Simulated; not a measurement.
# V2Cl2O2, PBE: a self-consistent calculation at fixed positions

Program: an electronic-structure code (development build), plane waves with its own PAW datasets. The cell is strained, with displaced atoms. It was generated, and needn't be a real material.

## Input

Lengths are in Å, energies in eV and positions fractional. Keys for the starting density, mixing and convergence are left out.

```yaml
crystal:
  lattice:
    - [3.882076, 0.041, -0.036931]
    - [0.035794, 3.326213, -0.003725]
    - [-0.077282, -0.008929, 8.036638]
  atoms:
    - { symbol: V, position: [0.999467, 0.552739, 0.098664], spin: 2, spin_axis: [0.60413, 0.05984, 0.79464] }
    - { symbol: V, position: [0.49826, 0.959075, 0.904542], spin: 2, spin_axis: [-0.35448, -0.68642, 0.63495] }
    - { symbol: Cl, position: [0.001555, 0.991517, 0.342104] }
    - { symbol: Cl, position: [0.542088, 0.476174, 0.672023] }
    - { symbol: O, position: [0.010911, 0.022928, 0.944035] }
    - { symbol: O, position: [0.525712, 0.504219, 0.052104] }
kpoints:
  mp_grid: { grid: [5, 5, 3], shift: [0.5, 0.0, 0.0] }
magnetization:
  noncollinear: true
  spin_orbit: false
scf:
  occupations: { method: fermi_dirac }
hamiltonian:
  pseudopotentials: { kind: paw }
  xc: pbe
basis:
  ecutwfc: 420
```

## Result

- Free energy: -9123.9721 eV per cell, -1520.6620 eV per atom (its zero depends on the PAW datasets)
- Energy extrapolated to zero smearing: -9123.9062 eV per cell
- Valence electrons: 52
- k-points at the start of the run: 38
- Spin: spinor wavefunctions
- Total spin moment of the cell: about (0.7, -1.6, 3.6) μB

Electrons near each atom are the smooth valence density's integral over a sphere (radii in Å: V 1.40, Cl 1.28, O 0.95). The spheres may overlap, only waves up to 11 Å⁻¹ are summed, and the values aren't ionic charges. The spin moments are the program's own, under a smooth weight round each atom that overlaps its neighbours', so an atom can show some of a neighbour's spin and they needn't add up to the total.

| Atom | Electrons | Spin moment (x, y, z), μB |
|---|---|---|
| V 1 | 12.52 | 0.28, -0.68, 1.55 |
| V 2 | 12.61 | 0.27, -0.65, 1.51 |
| Cl 3 | 6.17 | 0.00, -0.01, 0.02 |
| Cl 4 | 6.18 | 0.00, -0.01, 0.02 |
| O 5 | 5.74 | 0.05, -0.12, 0.28 |
| O 6 | 5.77 | 0.05, -0.13, 0.30 |

Long-wave Fourier components of the smooth valence density, as its integral over the cell times exp(-iG·r), in electrons:

| h k l | d, Å | Re | Im |
|---|---|---|---|
| 0 0 1 | 8.036 | 23.9 | 0.22 |
| 0 0 2 | 4.018 | 9.99 | 0.49 |
| 1 0 0 | 3.881 | 0.23 | 1.58 |
| 1 0 -1 | 3.521 | 0.08 | 14.3 |
| 1 0 1 | 3.469 | -1.01 | -14.3 |
| 0 1 0 | 3.326 | 0.18 | 4.24 |
| 0 1 -1 | 3.075 | -1.42 | -2.27 |
| 0 1 1 | 3.071 | 1.17 | 9.57 |
| 1 0 -2 | 2.818 | -1.39 | 4.00 |
| 1 0 2 | 2.765 | 1.42 | -4.38 |
| 0 0 3 | 2.679 | 6.36 | -0.52 |
| 0 1 -2 | 2.564 | 0.06 | -21.5 |
| 0 1 2 | 2.559 | 1.05 | 23.9 |
| 1 1 0 | 2.552 | -0.92 | -1.36 |

This state isn't known to be the ground state.
